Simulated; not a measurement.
# Se3, PBE: a self-consistent calculation at fixed positions

Program: an electronic-structure code (development build), plane waves with its own PAW datasets. The cell matches entry 9008579 of the Crystallography Open Database, at 0.972 times its volume per atom.

## Input

Lengths are in Å, energies in eV and positions fractional. Keys for the starting density, mixing and convergence are left out.

```yaml
crystal:
  lattice:
    - [4.314633, 0.0, 0.0]
    - [-2.157312, 3.736584, 0.0]
    - [0.0, 0.0, 4.903382]
  atoms:
    - { symbol: Se, position: [0.217, 0.0, 0.16667] }
    - { symbol: Se, position: [0.0, 0.217, 0.83334] }
    - { symbol: Se, position: [0.783, 0.783, 0.5] }
kpoints:
  mp_grid: { grid: [5, 5, 4], shift: [0.0, 0.0, 0.5] }
magnetization:
  spin_polarized: false
scf:
  occupations: { method: fermi_dirac }
  lower_state_search: "off"
hamiltonian:
  pseudopotentials: { kind: paw }
  xc: pbe
basis:
  ecutwfc: 420
```

## Result

- Free energy: -16407.0147 eV per cell, -5469.0049 eV per atom (its zero depends on the PAW datasets)
- Energy extrapolated to zero smearing: -16407.0146 eV per cell
- Valence electrons: 48
- k-points at the start of the run: 14
- Spin: not polarised

Electrons near each atom are the smooth valence density's integral over a sphere (radii in Å: Se 1.40). The spheres may overlap, only waves up to 11 Å⁻¹ are summed, and the values aren't ionic charges.

| Atom | Electrons |
|---|---|
| Se 1 | 15.09 |
| Se 2 | 15.09 |
| Se 3 | 15.10 |

Long-wave Fourier components of the smooth valence density, as its integral over the cell times exp(-iG·r), in electrons:

| h k l | d, Å | Re | Im |
|---|---|---|---|
| 0 1 0 | 3.737 | 17.2 | 0.00 |
| 1 0 0 | 3.737 | 17.2 | 0.00 |
| 1 -1 0 | 3.737 | 17.2 | 0.00 |
| 0 1 1 | 2.972 | 13.4 | -23.2 |
| 0 1 -1 | 2.972 | -4.80 | -8.33 |
| 1 0 1 | 2.972 | -4.80 | -8.33 |
| 1 0 -1 | 2.972 | 13.4 | -23.2 |
| 1 -1 1 | 2.972 | -26.8 | 0.00 |
| 1 -1 -1 | 2.972 | 9.61 | 0.00 |
| 1 -2 0 | 2.157 | -4.26 | -12.8 |
| 1 1 0 | 2.157 | -4.26 | -12.8 |
| 2 -1 0 | 2.157 | -4.26 | 12.8 |
| 0 1 2 | 2.050 | 3.70 | 6.41 |
| 0 1 -2 | 2.050 | -10.0 | 17.3 |

This state isn't known to be the ground state.
